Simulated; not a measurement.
# S8Cs2Nd4Cu2, r2SCAN: a self-consistent calculation at fixed positions

Program: an electronic-structure code (development build), plane waves with its own PAW datasets. The cell is a known structure type with other elements put in, at an estimated volume. It was generated, and needn't be a real material.

## Input

Lengths are in Å, energies in eV and positions fractional. Keys for the starting density, mixing and convergence are left out.

```yaml
crystal:
  lattice:
    - [4.092596, 0.0, 0.0]
    - [2.046298, -7.005064, 0.0]
    - [0.0, 0.0, -14.020168]
  atoms:
    - { symbol: S, position: [0.0, 0.0, 0.0] }
    - { symbol: S, position: [0.0, 0.0, 0.5] }
    - { symbol: Cs, position: [0.10667, 0.78666, 0.75] }
    - { symbol: Cs, position: [0.89333, 0.21334, 0.25] }
    - { symbol: Nd, position: [0.3658, 0.2684, 0.93859] }
    - { symbol: Nd, position: [0.6342, 0.7316, 0.43859] }
    - { symbol: Nd, position: [0.6342, 0.7316, 0.06141] }
    - { symbol: Nd, position: [0.3658, 0.2684, 0.56141] }
    - { symbol: S, position: [0.26115, 0.4777, 0.38859] }
    - { symbol: S, position: [0.73885, 0.5223, 0.88859] }
    - { symbol: S, position: [0.73885, 0.5223, 0.61141] }
    - { symbol: S, position: [0.26115, 0.4777, 0.11141] }
    - { symbol: S, position: [0.4255, 0.149, 0.75] }
    - { symbol: S, position: [0.5745, 0.851, 0.25] }
    - { symbol: Cu, position: [0.83517, 0.32966, 0.75] }
    - { symbol: Cu, position: [0.16483, 0.67034, 0.25] }
kpoints:
  mp_grid: { grid: [5, 3, 2], shift: [0.0, 0.5, 0.5] }
magnetization:
  spin_polarized: false
scf:
  occupations: { method: fermi_dirac }
  lower_state_search: standard
hamiltonian:
  pseudopotentials: { kind: paw }
  xc: r2scan
basis:
  ecutwfc: 500
```

## Result

- Free energy: -61280.2641 eV per cell, -3830.0165 eV per atom (its zero depends on the PAW datasets)
- Energy extrapolated to zero smearing: -61279.5385 eV per cell
- Valence electrons: 160
- k-points at the start of the run: 8
- Spin: not polarised

Electrons near each atom are the smooth valence density's integral over a sphere (radii in Å: S 1.32, Cs 1.40, Nd 1.40, Cu 1.40). The spheres may overlap, only waves up to 11 Å⁻¹ are summed, and the values aren't ionic charges.

| Atom | Electrons |
|---|---|
| S 1 | 5.36 |
| S 2 | 5.36 |
| Cs 3 | 6.74 |
| Cs 4 | 6.74 |
| Nd 5 | 11.46 |
| Nd 6 | 11.46 |
| Nd 7 | 11.46 |
| Nd 8 | 11.46 |
| S 9 | 5.45 |
| S 10 | 5.45 |
| S 11 | 5.45 |
| S 12 | 5.45 |
| S 13 | 5.45 |
| S 14 | 5.45 |
| Cu 15 | 18.60 |
| Cu 16 | 18.60 |

Long-wave Fourier components of the smooth valence density, as its integral over the cell times exp(-iG·r), in electrons:

| h k l | d, Å | Re | Im |
|---|---|---|---|
| 0 0 2 | 7.010 | -12.9 | 0.00 |
| 0 1 0 | 7.005 | -23.5 | 0.00 |
| 0 1 1 | 6.266 | 41.1 | 0.00 |
| 0 1 -1 | 6.266 | -41.1 | 0.00 |
| 0 1 2 | 4.955 | 10.9 | 0.00 |
| 0 1 -2 | 4.955 | 10.9 | 0.00 |
| 1 0 0 | 3.928 | 0.72 | 0.00 |
| 1 1 0 | 3.928 | 0.72 | 0.00 |
| 0 1 3 | 3.888 | 3.78 | 0.00 |
| 0 1 -3 | 3.888 | -3.78 | 0.00 |
| 1 0 1 | 3.783 | -18.6 | 0.00 |
| 1 0 -1 | 3.783 | 18.6 | 0.00 |
| 1 1 1 | 3.783 | 18.6 | 0.00 |
| 1 1 -1 | 3.783 | -18.6 | 0.00 |

This state isn't known to be the ground state.
